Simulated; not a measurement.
# S6P2Hg2, a composed functional: a self-consistent calculation at fixed positions

Program: an electronic-structure code (development build), plane waves with its own PAW datasets. The cell is strained, with displaced atoms. It was generated, and needn't be a real material.

## Input

Lengths are in Å, energies in eV and positions fractional. Keys for the starting density, mixing and convergence are left out.

```yaml
crystal:
  lattice:
    - [6.38338, -0.049057, -0.123514]
    - [-3.15722, 5.51796, -0.132122]
    - [-2.082138, -2.182614, 6.772473]
  atoms:
    - { symbol: S, position: [0.046241, 0.311994, 0.171574] }
    - { symbol: S, position: [0.962201, 0.713247, 0.813321] }
    - { symbol: S, position: [0.291976, 0.249775, 0.732577] }
    - { symbol: S, position: [0.719159, 0.729146, 0.256263] }
    - { symbol: S, position: [0.521974, 0.129612, 0.289981] }
    - { symbol: S, position: [0.473946, 0.833707, 0.71406] }
    - { symbol: P, position: [0.464183, 0.433969, 0.336757] }
    - { symbol: P, position: [0.530462, 0.554119, 0.683661] }
    - { symbol: Hg, position: [0.909996, 0.249899, 0.670063] }
    - { symbol: Hg, position: [0.119633, 0.753173, 0.323538] }
kpoints:
  mp_grid: { grid: [4, 4, 3], shift: [0.0, 0.5, 0.5] }
magnetization:
  spin_polarized: false
scf:
  occupations: { method: cold, width: 0.0105 }
  lower_state_search: "off"
hamiltonian:
  pseudopotentials: { kind: paw }
  xc:
    exchange: { pbe: { weight: 1.0, kappa: 1.14, mu: 0.1268 } }
    correlation: { pbe: { weight: 1.0, beta: 0.0862 } }
basis:
  ecutwfc: 420
```

## Result

- Free energy: -34064.6206 eV per cell, -3406.4621 eV per atom (its zero depends on the PAW datasets)
- Energy extrapolated to zero smearing: -34064.6206 eV per cell
- Valence electrons: 86
- k-points at the start of the run: 24
- Spin: not polarised

Electrons near each atom are the smooth valence density's integral over a sphere (radii in Å: S 1.32, P 1.39, Hg 1.40). The spheres may overlap, only waves up to 11 Å⁻¹ are summed, and the values aren't ionic charges.

| Atom | Electrons |
|---|---|
| S 1 | 5.18 |
| S 2 | 5.16 |
| S 3 | 5.57 |
| S 4 | 5.39 |
| S 5 | 5.26 |
| S 6 | 5.41 |
| P 7 | 4.89 |
| P 8 | 5.38 |
| Hg 9 | 18.49 |
| Hg 10 | 18.56 |

Long-wave Fourier components of the smooth valence density, as the integral over the cell of the density times exp(-iG·r), in electrons:

| h k l | d, Å | Re | Im |
|---|---|---|---|
| 0 0 1 | 6.649 | -19.0 | 0.09 |
| 1 -1 0 | 5.495 | -11.4 | 1.33 |
| 1 0 -1 | 5.192 | 8.25 | -0.12 |
| 0 1 0 | 5.162 | -4.00 | 0.64 |
| 1 0 0 | 4.996 | 17.5 | -2.79 |
| 0 1 -1 | 4.993 | -21.2 | 1.03 |
| 1 -1 -1 | 4.464 | 26.7 | -3.71 |
| 1 -1 1 | 4.039 | -12.6 | 2.18 |
| 1 0 -2 | 3.550 | -18.9 | 4.04 |
| 0 1 1 | 3.531 | 19.1 | 0.44 |
| 0 1 -2 | 3.372 | 24.5 | -2.76 |
| 1 0 1 | 3.366 | -14.1 | 1.71 |
| 0 0 2 | 3.325 | -32.4 | -1.01 |
| 1 1 -1 | 3.177 | -27.8 | 1.76 |

This state isn't known to be the ground state.
